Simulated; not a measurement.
# Al2Sr2Ti2, r2SCAN: a self-consistent calculation at fixed positions

Program: an electronic-structure code (development build), plane waves with its own PAW datasets. The cell is a known structure type with other elements put in, at an estimated volume. It was generated, and needn't be a real material.

## Input

Lengths are in Å, energies in eV and positions fractional. Keys for the starting density, mixing and convergence are left out.

```yaml
crystal:
  lattice:
    - [4.07487, 0.0, 0.0]
    - [0.0, 4.07487, 0.0]
    - [0.0, 0.0, 7.669687]
  atoms:
    - { symbol: Al, position: [0.25, 0.25, 0.253] }
    - { symbol: Al, position: [0.75, 0.75, 0.747] }
    - { symbol: Sr, position: [0.25, 0.25, 0.658] }
    - { symbol: Sr, position: [0.75, 0.75, 0.342] }
    - { symbol: Ti, position: [0.75, 0.25, 0.0] }
    - { symbol: Ti, position: [0.25, 0.75, 0.0] }
kpoints:
  mp_grid: { grid: [5, 5, 3], shift: [0.0, 0.0, 0.5] }
magnetization:
  spin_polarized: false
scf:
  occupations: { method: gaussian, width: 0.0104 }
  lower_state_search: "off"
hamiltonian:
  pseudopotentials: { kind: paw }
  xc: r2scan
basis:
  ecutwfc: 500
```

## Result

- Free energy: -13197.2837 eV per cell, -2199.5473 eV per atom (its zero depends on the PAW datasets)
- Energy extrapolated to zero smearing: -13197.2833 eV per cell
- Valence electrons: 50
- k-points at the start of the run: 12
- Spin: not polarised

Electrons near each atom are the smooth valence density's integral over a sphere (radii in Å: Al 1.40, Sr 1.40, Ti 1.40). The spheres may overlap, only waves up to 11 Å⁻¹ are summed, and the values aren't ionic charges.

| Atom | Electrons |
|---|---|
| Al 1 | 2.32 |
| Al 2 | 2.32 |
| Sr 3 | 8.27 |
| Sr 4 | 8.27 |
| Ti 5 | 10.83 |
| Ti 6 | 10.83 |

Long-wave Fourier components of the smooth valence density, as its integral over the cell times exp(-iG·r), in electrons:

| h k l | d, Å | Re | Im |
|---|---|---|---|
| 0 0 1 | 7.670 | 12.5 | 0.00 |
| 0 0 2 | 3.835 | 9.81 | 0.00 |
| 0 1 1 | 3.599 | 7.42 | 0.00 |
| 0 1 -1 | 3.599 | -7.42 | 0.00 |
| 1 0 1 | 3.599 | 7.42 | 0.00 |
| 1 0 -1 | 3.599 | -7.42 | 0.00 |
| 1 1 0 | 2.881 | 4.19 | 0.00 |
| 1 -1 0 | 2.881 | -4.19 | 0.00 |
| 0 1 2 | 2.793 | -7.75 | 0.00 |
| 0 1 -2 | 2.793 | 7.75 | 0.00 |
| 1 0 2 | 2.793 | -7.75 | 0.00 |
| 1 0 -2 | 2.793 | 7.75 | 0.00 |
| 1 1 1 | 2.697 | 17.7 | 0.00 |
| 1 1 -1 | 2.697 | 17.7 | 0.00 |

This state isn't known to be the ground state.
